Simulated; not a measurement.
# Cd2Br6Pt2, a composed functional: a self-consistent calculation at fixed positions

Program: an electronic-structure code (development build), plane waves with its own PAW datasets. The cell is a known structure type with other elements put in, at an estimated volume. It was generated, and needn't be a real material.

## Input

Lengths are in Å, energies in eV and positions fractional. Keys for the starting density, mixing and convergence are left out.

```yaml
crystal:
  lattice:
    - [3.198273, 5.539569, 0.0]
    - [-3.198273, 5.539569, 0.0]
    - [0.0, 0.0, 5.497472]
  atoms:
    - { symbol: Cd, position: [0.0, 0.0, 0.0] }
    - { symbol: Cd, position: [0.0, 0.0, 0.5] }
    - { symbol: Br, position: [0.19, 0.62, 0.25] }
    - { symbol: Br, position: [0.38, 0.81, 0.75] }
    - { symbol: Br, position: [0.19, 0.19, 0.25] }
    - { symbol: Br, position: [0.81, 0.38, 0.75] }
    - { symbol: Br, position: [0.62, 0.19, 0.25] }
    - { symbol: Br, position: [0.81, 0.81, 0.75] }
    - { symbol: Pt, position: [0.6667, 0.6666, 0.25] }
    - { symbol: Pt, position: [0.3334, 0.3333, 0.75] }
kpoints:
  mp_grid: { grid: [2, 2, 2], shift: [0, 0, 0] }
magnetization:
  spin_polarized: false
scf:
  occupations: { method: fermi_dirac }
hamiltonian:
  pseudopotentials: { kind: paw }
  xc:
    exchange: hjs_pbesol
    correlation: pbesol
    exx: { coeff: 0.164, omega: 0.228 }
basis:
  ecutwfc: 420
```

## Result

The hybrid ran on the mesh above. Its free energy and density were then corrected to a 3×3×4 mesh, by adding the change that a PBEsol run showed between the two meshes.

- Free energy: -57684.1846 eV per cell, -5768.4185 eV per atom (its zero depends on the PAW datasets)
- Valence electrons: 118
- k-points at the start of the run: 6
- Spin: not polarised

Electrons near each atom are the smooth valence density's integral over a sphere (radii in Å: Cd 1.40, Br 1.40, Pt 1.40). The spheres may overlap, only waves up to 11 Å⁻¹ are summed, and the values aren't ionic charges.

| Atom | Electrons |
|---|---|
| Cd 1 | 19.22 |
| Cd 2 | 19.22 |
| Br 3 | 6.27 |
| Br 4 | 6.27 |
| Br 5 | 6.27 |
| Br 6 | 6.27 |
| Br 7 | 6.27 |
| Br 8 | 6.27 |
| Pt 9 | 16.59 |
| Pt 10 | 16.59 |

Long-wave Fourier components of the smooth valence density, as its integral over the cell times exp(-iG·r), in electrons:

| h k l | d, Å | Re | Im |
|---|---|---|---|
| 0 1 0 | 5.540 | 19.6 | 0.00 |
| 1 0 0 | 5.540 | 19.6 | 0.00 |
| 1 1 0 | 5.540 | 19.6 | 0.00 |
| 0 1 1 | 3.902 | 13.3 | 0.01 |
| 0 1 -1 | 3.902 | -13.3 | -0.01 |
| 1 0 1 | 3.902 | 13.3 | -0.01 |
| 1 0 -1 | 3.902 | -13.3 | 0.01 |
| 1 1 1 | 3.902 | -13.3 | 0.00 |
| 1 1 -1 | 3.902 | 13.3 | 0.00 |
| 1 -1 0 | 3.198 | 45.7 | -0.01 |
| 1 2 0 | 3.198 | 45.7 | 0.01 |
| 2 1 0 | 3.198 | 45.7 | -0.01 |
| 0 2 0 | 2.770 | 8.53 | -0.01 |
| 2 0 0 | 2.770 | 8.53 | 0.01 |

This state isn't known to be the ground state.
